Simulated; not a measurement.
# Co2, PBE with spin-orbit coupling: a self-consistent calculation at fixed positions

Program: an electronic-structure code (development build), plane waves with its own PAW datasets. The cell is a known structure type with other elements put in, at an estimated volume. It was generated, and needn't be a real material.

## Input

Lengths are in Å, energies in eV and positions fractional. Keys for the starting density, mixing and convergence are left out.

```yaml
crystal:
  lattice:
    - [2.42982497, 0.0, 0.0]
    - [-1.21491249, 2.10429015, 0.0]
    - [0.0, 0.0, 3.93631646]
  atoms:
    - { symbol: Co, position: [0.333333333, 0.666666667, 0.25], spin: 2.22, spin_axis: [0.0, 0.0, 1.0] }
    - { symbol: Co, position: [0.666666667, 0.333333333, 0.75], spin: 2.22, spin_axis: [0.75181, 0.0, -0.65938] }
kpoints:
  mp_grid: { grid: [8, 8, 5], shift: [0.0, 0.0, 0.0] }
magnetization:
  noncollinear: true
  spin_orbit: true
scf:
  occupations: { method: fermi_dirac }
hamiltonian:
  pseudopotentials: { kind: paw_fr }
  xc: pbe
basis:
  ecutwfc: 420
```

## Result

The moments were held by a constraint that the input above leaves out: spin_locking {"lock_directions": true}.

- Free energy: -10252.4417 eV per cell, -5126.2208 eV per atom (its zero depends on the PAW datasets)
- Energy extrapolated to zero smearing: -10252.3612 eV per cell
- Valence electrons: 34
- k-points at the start of the run: 180
- Spin: spinor wavefunctions
- Total spin moment of the cell: about (0.5, 0.0, 0.2) μB

Electrons near each atom are the smooth valence density's integral over a sphere (radii in Å: Co 1.39). The spheres may overlap, only waves up to 11 Å⁻¹ are summed, and the values aren't ionic charges. The spin moments are the program's own, under a smooth weight round each atom that overlaps its neighbours', so an atom can show some of a neighbour's spin and they needn't add up to the total.

| Atom | Electrons | Spin moment (x, y, z), μB |
|---|---|---|
| Co 1 | 17.27 | 0.00, 0.00, 0.67 |
| Co 2 | 17.27 | 0.51, 0.00, -0.44 |

Long-wave Fourier components of the smooth valence density, as its integral over the cell times exp(-iG·r), in electrons:

| h k l | d, Å | Re | Im |
|---|---|---|---|
| 1 0 0 | 2.104 | -9.94 | 0.00 |
| 1 -1 0 | 2.104 | -9.94 | 0.00 |
| 0 1 0 | 2.104 | -9.94 | 0.00 |
| 0 0 2 | 1.968 | -18.8 | 0.00 |
| 1 0 1 | 1.856 | -15.4 | 0.00 |
| 1 0 -1 | 1.856 | 15.4 | 0.00 |
| 1 -1 1 | 1.856 | 15.4 | 0.00 |
| 1 -1 -1 | 1.856 | -15.4 | 0.00 |
| 0 1 1 | 1.856 | 15.4 | 0.00 |
| 0 1 -1 | 1.856 | -15.4 | 0.00 |
| 1 0 2 | 1.437 | 6.69 | 0.00 |
| 1 0 -2 | 1.437 | 6.69 | 0.00 |
| 1 -1 2 | 1.437 | 6.69 | 0.00 |
| 1 -1 -2 | 1.437 | 6.69 | 0.00 |
